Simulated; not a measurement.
# CuF3, PBE +U: a self-consistent calculation at fixed positions

Program: an electronic-structure code (development build), plane waves with its own PAW datasets. The cell is a known structure type with other elements put in, at an estimated volume. It was generated, and needn't be a real material.

## Input

Lengths are in Å, energies in eV and positions fractional. Keys for the starting density, mixing and convergence are left out.

```yaml
crystal:
  lattice:
    - [3.71997388, 0.0, 0.0]
    - [0.0, 3.71997388, 0.0]
    - [0.0, 0.0, 3.71997388]
  atoms:
    - { symbol: Cu, position: [0.0, 0.0, 0.0], spin: -0.34 }
    - { symbol: F, position: [0.5, 0.0, 0.0] }
    - { symbol: F, position: [0.0, 0.5, 0.0] }
    - { symbol: F, position: [0.0, 0.0, 0.5] }
kpoints:
  mp_grid: { grid: [5, 5, 5], shift: [0.0, 0.0, 0.0] }
magnetization:
  spin_polarized: true
scf:
  occupations: { method: fermi_dirac, width: 0.0155 }
hamiltonian:
  pseudopotentials: { kind: paw }
  xc: pbe
  hubbard:
    projectors: all-electron-ortho-atomic
    sites: [{ species: Cu, l: d, u_eff: 6.98 }]
basis:
  ecutwfc: 420
```

## Result

- Free energy: -9044.6206 eV per cell, -2261.1552 eV per atom (its zero depends on the PAW datasets)
- Valence electrons: 40
- Spin: collinear
- Total spin moment of the cell: about -1.2 μB

Electrons near each atom are the smooth valence density's integral over a sphere (radii in Å: Cu 1.40, F 0.96). The spheres may overlap, only waves up to 11 Å⁻¹ are summed, and the values aren't ionic charges. The spin moments are the program's own, from other spheres that don't overlap.

| Atom | Electrons | Spin moment, μB |
|---|---|---|
| Cu 1 | 19.86 | -0.86 |
| F 2 | 6.71 | -0.07 |
| F 3 | 6.69 | -0.10 |
| F 4 | 6.69 | -0.10 |

Eigenvalues of the Hubbard occupation matrices (spin up; spin down):

- Cu 1 3d: 0.29 0.76 0.99 0.99 0.99; 0.93 0.95 0.99 0.99 0.99

Long-wave Fourier components of the smooth valence density, as its integral over the cell times exp(-iG·r), in electrons:

| h k l | d, Å | Re | Im |
|---|---|---|---|
| 0 0 1 | 3.720 | 21.3 | 0.00 |
| 0 1 0 | 3.720 | 21.3 | 0.00 |
| 1 0 0 | 3.720 | 21.3 | 0.00 |
| 0 1 1 | 2.630 | 8.31 | 0.00 |
| 0 1 -1 | 2.630 | 8.31 | 0.00 |
| 1 0 1 | 2.630 | 8.32 | 0.00 |
| 1 0 -1 | 2.630 | 8.32 | 0.00 |
| 1 1 0 | 2.630 | 8.32 | 0.00 |
| 1 -1 0 | 2.630 | 8.32 | 0.00 |
| 1 1 1 | 2.148 | -0.89 | 0.00 |
| 1 1 -1 | 2.148 | -0.89 | 0.00 |
| 1 -1 1 | 2.148 | -0.89 | 0.00 |
| 1 -1 -1 | 2.148 | -0.89 | 0.00 |
| 0 0 2 | 1.860 | 21.6 | 0.00 |

This state isn't known to be the ground state.
